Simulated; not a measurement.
# Ni2SnV, LDA: a self-consistent calculation at fixed positions

Program: an electronic-structure code (development build), plane waves with its own PAW datasets. The cell matches entry 1522212 of the Crystallography Open Database, at 1.007 times its volume per atom.

## Input

Lengths are in Å, energies in eV and positions fractional. Keys for the starting density, mixing and convergence are left out.

```yaml
crystal:
  lattice:
    - [0.0, 3.024266, 3.024266]
    - [3.024266, 0.0, 3.024266]
    - [3.024266, 3.024266, 0.0]
  atoms:
    - { symbol: Ni, position: [0.25, 0.25, 0.25] }
    - { symbol: Ni, position: [0.75, 0.75, 0.75] }
    - { symbol: Sn, position: [0.0, 0.0, 0.0] }
    - { symbol: V, position: [0.5, 0.5, 0.5] }
kpoints:
  mp_grid: { grid: [5, 5, 5], shift: [0.0, 0.0, 0.0] }
magnetization:
  spin_polarized: false
scf:
  occupations: { method: fermi_dirac, width: 0.0507 }
  lower_state_search: "off"
hamiltonian:
  pseudopotentials: { kind: paw }
  xc: lda
basis:
  ecutwfc: 420
```

## Result

- Free energy: -20287.1545 eV per cell, -5071.7886 eV per atom (its zero depends on the PAW datasets)
- Energy extrapolated to zero smearing: -20287.1282 eV per cell
- Valence electrons: 63
- k-points at the start of the run: 10
- Spin: not polarised

Electrons near each atom are the smooth valence density's integral over a sphere (radii in Å: Ni 1.38, Sn 1.40, V 1.40). The spheres may overlap, only waves up to 11 Å⁻¹ are summed, and the values aren't ionic charges.

| Atom | Electrons |
|---|---|
| Ni 1 | 17.87 |
| Ni 2 | 17.87 |
| Sn 3 | 12.65 |
| V 4 | 12.23 |

Long-wave Fourier components of the smooth valence density, as its integral over the cell times exp(-iG·r), in electrons:

| h k l | d, Å | Re | Im |
|---|---|---|---|
| 0 1 1 | 3.024 | -10.8 | 0.00 |
| 1 0 1 | 3.024 | -10.8 | 0.00 |
| 1 1 0 | 3.024 | -10.8 | 0.00 |
| 1 -1 0 | 2.139 | 33.9 | 0.00 |
| 0 1 -1 | 2.139 | 33.9 | 0.00 |
| 1 0 -1 | 2.139 | 33.9 | 0.00 |
| 1 2 1 | 2.139 | 33.9 | 0.00 |
| 2 1 1 | 2.139 | 33.9 | 0.00 |
| 1 1 2 | 2.139 | 33.9 | 0.00 |
| 1 -1 1 | 1.824 | -0.49 | 0.00 |
| 1 -1 -1 | 1.824 | -0.49 | 0.00 |
| 2 2 1 | 1.824 | -0.49 | 0.00 |
| 0 1 2 | 1.824 | -0.49 | 0.00 |
| 0 2 1 | 1.824 | -0.49 | 0.00 |

This state isn't known to be the ground state.
